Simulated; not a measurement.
# VSe4SnCu2, PBE with spin-orbit coupling: a self-consistent calculation at fixed positions

Program: an electronic-structure code (development build), plane waves with its own PAW datasets. The cell is a known structure type with other elements put in, at an estimated volume. It was generated, and needn't be a real material.

## Input

Lengths are in Å, energies in eV and positions fractional. Keys for the starting density, mixing and convergence are left out.

```yaml
crystal:
  lattice:
    - [0.0, 5.665208, 0.0]
    - [5.665208, 0.0, 0.0]
    - [2.832604, 2.832604, -5.654913]
  atoms:
    - { symbol: V, position: [0.0, 0.0, 0.0], spin: 2, spin_axis: [0.40874, 0.40874, -0.816] }
    - { symbol: Se, position: [0.3702, 0.3702, 0.7384] }
    - { symbol: Se, position: [0.6298, 0.1086, 0.2616] }
    - { symbol: Se, position: [0.8914, 0.8914, 0.7384] }
    - { symbol: Se, position: [0.1086, 0.6298, 0.2616] }
    - { symbol: Sn, position: [0.5, 0.5, 0.0] }
    - { symbol: Cu, position: [0.75, 0.25, 0.5], spin: 1, spin_axis: [0.40874, 0.40874, -0.816] }
    - { symbol: Cu, position: [0.25, 0.75, 0.5], spin: 1, spin_axis: [0.40874, 0.40874, -0.816] }
kpoints:
  mp_grid: { grid: [4, 4, 3], shift: [0.0, 0.0, 0.5] }
magnetization:
  noncollinear: true
  spin_orbit: true
scf:
  occupations: { method: fermi_dirac }
hamiltonian:
  pseudopotentials: { kind: paw_fr }
  xc: pbe
basis:
  ecutwfc: 420
```

## Result

- Free energy: -44068.9616 eV per cell, -5508.6202 eV per atom (its zero depends on the PAW datasets)
- Energy extrapolated to zero smearing: -44068.8975 eV per cell
- Valence electrons: 129
- k-points at the start of the run: 26
- Spin: spinor wavefunctions
- Total spin moment of the cell: about (0.5, 0.5, -2.0) μB

Electrons near each atom are the smooth valence density's integral over a sphere (radii in Å: V 1.40, Se 1.40, Sn 1.40, Cu 1.40). The spheres may overlap, only waves up to 11 Å⁻¹ are summed, and the values aren't ionic charges. The spin moments are the program's own, under a smooth weight round each atom that overlaps its neighbours', so an atom can show some of a neighbour's spin and they needn't add up to the total.

| Atom | Electrons | Spin moment (x, y, z), μB |
|---|---|---|
| V 1 | 12.16 | 0.39, 0.39, -1.62 |
| Se 2 | 15.19 | 0.00, 0.00, 0.00 |
| Se 3 | 15.19 | 0.00, 0.00, 0.00 |
| Se 4 | 15.19 | 0.00, 0.00, 0.00 |
| Se 5 | 15.19 | 0.00, 0.00, 0.00 |
| Sn 6 | 12.30 | 0.01, 0.01, -0.02 |
| Cu 7 | 18.58 | 0.00, 0.00, 0.01 |
| Cu 8 | 18.58 | 0.00, 0.00, 0.01 |

Long-wave Fourier components of the smooth valence density, as its integral over the cell times exp(-iG·r), in electrons:

| h k l | d, Å | Re | Im |
|---|---|---|---|
| 0 0 1 | 5.655 | -16.2 | 0.00 |
| 0 1 0 | 5.065 | 2.21 | 0.00 |
| 0 1 1 | 5.065 | 2.21 | 0.00 |
| 1 0 0 | 5.065 | 2.21 | 0.00 |
| 1 0 1 | 5.065 | 2.21 | 0.00 |
| 1 1 1 | 4.006 | -12.4 | 0.00 |
| 1 -1 0 | 4.006 | -12.4 | 0.00 |
| 1 1 0 | 3.269 | 47.7 | 45.6 |
| 1 1 2 | 3.269 | 47.7 | -45.6 |
| 1 -1 1 | 3.269 | 47.7 | 45.6 |
| 1 -1 -1 | 3.269 | 47.7 | -45.6 |
| 0 1 2 | 3.139 | -2.13 | 0.00 |
| 0 1 -1 | 3.139 | -2.13 | 0.00 |
| 1 0 2 | 3.139 | -2.13 | 0.00 |

This state isn't known to be the ground state.
